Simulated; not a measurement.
# Ge6Mn6Zr, r2SCAN: a self-consistent calculation at fixed positions

Program: an electronic-structure code (development build), plane waves with its own PAW datasets. The cell is a known structure type with other elements put in, at an estimated volume. It was generated, and needn't be a real material.

## Input

Lengths are in Å, energies in eV and positions fractional. Keys for the starting density, mixing and convergence are left out.

```yaml
crystal:
  lattice:
    - [5.150003, 0.0, 0.0]
    - [-2.575002, 4.460037, 0.0]
    - [0.0, 0.0, 8.058793]
  atoms:
    - { symbol: Ge, position: [0.0, 0.0, 0.166] }
    - { symbol: Ge, position: [0.0, 0.0, 0.834] }
    - { symbol: Mn, position: [0.5, 0.0, 0.252] }
    - { symbol: Mn, position: [0.5, 0.5, 0.252] }
    - { symbol: Mn, position: [0.0, 0.5, 0.252] }
    - { symbol: Mn, position: [0.0, 0.5, 0.748] }
    - { symbol: Mn, position: [0.5, 0.5, 0.748] }
    - { symbol: Mn, position: [0.5, 0.0, 0.748] }
    - { symbol: Zr, position: [0.0, 0.0, 0.5] }
    - { symbol: Ge, position: [0.3333, 0.6667, 0.0] }
    - { symbol: Ge, position: [0.6666, 0.3333, 0.0] }
    - { symbol: Ge, position: [0.3333, 0.6667, 0.5] }
    - { symbol: Ge, position: [0.6666, 0.3333, 0.5] }
kpoints:
  mp_grid: { grid: [4, 4, 3], shift: [0.0, 0.0, 0.0] }
magnetization:
  spin_polarized: false
scf:
  occupations: { method: fermi_dirac }
  lower_state_search: "off"
hamiltonian:
  pseudopotentials: { kind: paw }
  xc: r2scan
basis:
  ecutwfc: 500
```

## Result

- Free energy: -53435.3287 eV per cell, -4110.4099 eV per atom (its zero depends on the PAW datasets)
- Energy extrapolated to zero smearing: -53434.9760 eV per cell
- Valence electrons: 186
- k-points at the start of the run: 14
- Spin: not polarised

Electrons near each atom are the smooth valence density's integral over a sphere (radii in Å: Ge 1.40, Mn 1.40, Zr 1.40). The spheres may overlap, only waves up to 11 Å⁻¹ are summed, and the values aren't ionic charges.

| Atom | Electrons |
|---|---|
| Ge 1 | 13.09 |
| Ge 2 | 13.09 |
| Mn 3 | 14.92 |
| Mn 4 | 14.92 |
| Mn 5 | 14.92 |
| Mn 6 | 14.92 |
| Mn 7 | 14.92 |
| Mn 8 | 14.92 |
| Zr 9 | 10.02 |
| Ge 10 | 13.15 |
| Ge 11 | 13.15 |
| Ge 12 | 13.37 |
| Ge 13 | 13.37 |

Long-wave Fourier components of the smooth valence density, as its integral over the cell times exp(-iG·r), in electrons:

| h k l | d, Å | Re | Im |
|---|---|---|---|
| 0 0 1 | 8.059 | 1.48 | 0.00 |
| 0 1 0 | 4.460 | -16.7 | 0.00 |
| 1 0 0 | 4.460 | -16.7 | -0.01 |
| 1 -1 0 | 4.460 | -16.7 | -0.01 |
| 0 0 2 | 4.029 | -31.3 | 0.00 |
| 0 1 1 | 3.902 | 3.81 | 0.00 |
| 0 1 -1 | 3.902 | 3.81 | 0.00 |
| 1 0 1 | 3.902 | 3.81 | 0.00 |
| 1 0 -1 | 3.902 | 3.81 | 0.00 |
| 1 -1 1 | 3.902 | 3.81 | 0.00 |
| 1 -1 -1 | 3.902 | 3.81 | 0.00 |
| 0 1 2 | 2.990 | -2.14 | 0.00 |
| 0 1 -2 | 2.990 | -2.14 | 0.00 |
| 1 0 2 | 2.990 | -2.15 | -0.01 |

This state isn't known to be the ground state.
